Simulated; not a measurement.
# RbBr, HSE06 with spin-orbit coupling: a self-consistent calculation at fixed positions

Program: an electronic-structure code (development build), plane waves with its own PAW datasets. The cell matches entry 1010048 of the Crystallography Open Database, at 1.043 times its volume per atom.

## Input

Lengths are in Å, energies in eV and positions fractional. Keys for the starting density, mixing and convergence are left out.

```yaml
crystal:
  lattice:
    - [0.0, 3.476376, 3.476376]
    - [3.476376, 0.0, 3.476376]
    - [3.476376, 3.476376, 0.0]
  atoms:
    - { symbol: Rb, position: [0.0, 0.0, 0.0] }
    - { symbol: Br, position: [0.5, 0.5, 0.5] }
kpoints:
  mp_grid: { grid: [3, 3, 3], shift: [0, 0, 0] }
magnetization:
  noncollinear: true
  spin_orbit: true
scf:
  occupations: { method: fermi_dirac }
hamiltonian:
  pseudopotentials: { kind: paw_fr }
  xc: hse06
basis:
  ecutwfc: 420
```

## Result

The hybrid ran on the mesh above. Its free energy and density were then corrected to a 5×5×5 mesh, by adding the change that a PBE run showed between the two meshes.

- Free energy: -6057.0189 eV per cell, -3028.5095 eV per atom (its zero depends on the PAW datasets)
- Valence electrons: 16
- k-points at the start of the run: 4
- Spin: spinor wavefunctions, with every site's spin moment under 0.01 μB

Electrons near each atom are the smooth valence density's integral over a sphere (radii in Å: Rb 1.40, Br 1.40). The spheres may overlap, only waves up to 11 Å⁻¹ are summed, and the values aren't ionic charges.

| Atom | Electrons |
|---|---|
| Rb 1 | 7.45 |
| Br 2 | 6.12 |

Long-wave Fourier components of the smooth valence density, as its integral over the cell times exp(-iG·r), in electrons:

| h k l | d, Å | Re | Im |
|---|---|---|---|
| 0 0 1 | 4.014 | 1.18 | 0.00 |
| 0 1 0 | 4.014 | 1.18 | 0.00 |
| 1 0 0 | 4.014 | 1.18 | 0.00 |
| 1 1 1 | 4.014 | 1.18 | 0.00 |
| 0 1 1 | 3.476 | 8.67 | 0.00 |
| 1 0 1 | 3.476 | 8.67 | 0.00 |
| 1 1 0 | 3.476 | 8.67 | 0.00 |
| 0 1 -1 | 2.458 | 4.79 | 0.00 |
| 1 0 -1 | 2.458 | 4.79 | 0.00 |
| 1 1 2 | 2.458 | 4.79 | 0.00 |
| 1 2 1 | 2.458 | 4.79 | 0.00 |
| 1 -1 0 | 2.458 | 4.79 | 0.00 |
| 2 1 1 | 2.458 | 4.79 | 0.00 |
| 0 1 2 | 2.096 | 1.21 | 0.00 |

This state isn't known to be the ground state.
